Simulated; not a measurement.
# SbRh2N, PBE: a self-consistent calculation at fixed positions

Program: an electronic-structure code (development build), plane waves with its own PAW datasets. The cell is a known structure type with other elements put in, then strained and with its atoms displaced. It was generated, and needn't be a real material.

## Input

Lengths are in Å, energies in eV and positions fractional. Keys for the starting density, mixing and convergence are left out.

```yaml
crystal:
  lattice:
    - [0.071422, 2.98366, 2.943227]
    - [3.257949, -0.049704, 3.064353]
    - [3.136406, 2.983243, 0.07184]
  atoms:
    - { symbol: Sb, position: [0.497514, 0.539248, 0.494848] }
    - { symbol: Rh, position: [0.23166, 0.240177, 0.302678] }
    - { symbol: Rh, position: [0.776043, 0.770981, 0.734566] }
    - { symbol: "N", position: [0.962434, 0.984803, 0.026357] }
kpoints:
  mp_grid: { grid: [5, 5, 5], shift: [0.0, 0.0, 0.5] }
magnetization:
  spin_polarized: false
scf:
  occupations: { method: fermi_dirac }
  lower_state_search: "off"
hamiltonian:
  pseudopotentials: { kind: paw }
  xc: pbe
basis:
  ecutwfc: 420
```

## Result

- Free energy: -19671.0207 eV per cell, -4917.7552 eV per atom (its zero depends on the PAW datasets)
- Energy extrapolated to zero smearing: -19670.9358 eV per cell
- Valence electrons: 54
- k-points at the start of the run: 63
- Spin: not polarised

Electrons near each atom are the smooth valence density's integral over a sphere (radii in Å: Sb 1.40, Rh 1.40, N 1.02). The spheres may overlap, only waves up to 11 Å⁻¹ are summed, and the values aren't ionic charges.

| Atom | Electrons |
|---|---|
| Sb 1 | 13.49 |
| Rh 2 | 16.32 |
| Rh 3 | 16.35 |
| N 4 | 4.39 |

Long-wave Fourier components of the smooth valence density, as its integral over the cell times exp(-iG·r), in electrons:

| h k l | d, Å | Re | Im |
|---|---|---|---|
| 0 1 0 | 3.624 | -3.74 | 2.74 |
| 1 1 1 | 3.546 | -6.69 | 2.66 |
| 0 0 1 | 3.440 | -11.2 | -0.32 |
| 1 0 0 | 3.438 | -2.93 | 0.59 |
| 0 1 1 | 3.156 | -9.47 | 1.14 |
| 1 0 1 | 3.008 | -9.03 | 3.69 |
| 1 1 0 | 2.963 | -8.94 | 0.23 |
| 1 2 1 | 2.231 | 23.4 | -5.53 |
| 1 -1 0 | 2.195 | 23.7 | 2.15 |
| 1 1 2 | 2.161 | 22.6 | -5.33 |
| 0 1 -1 | 2.128 | 22.1 | -0.02 |
| 1 0 -1 | 2.096 | 21.5 | 1.96 |
| 2 1 1 | 2.095 | 21.9 | -3.15 |
| 0 2 1 | 1.930 | -2.90 | 2.46 |

This state isn't known to be the ground state.
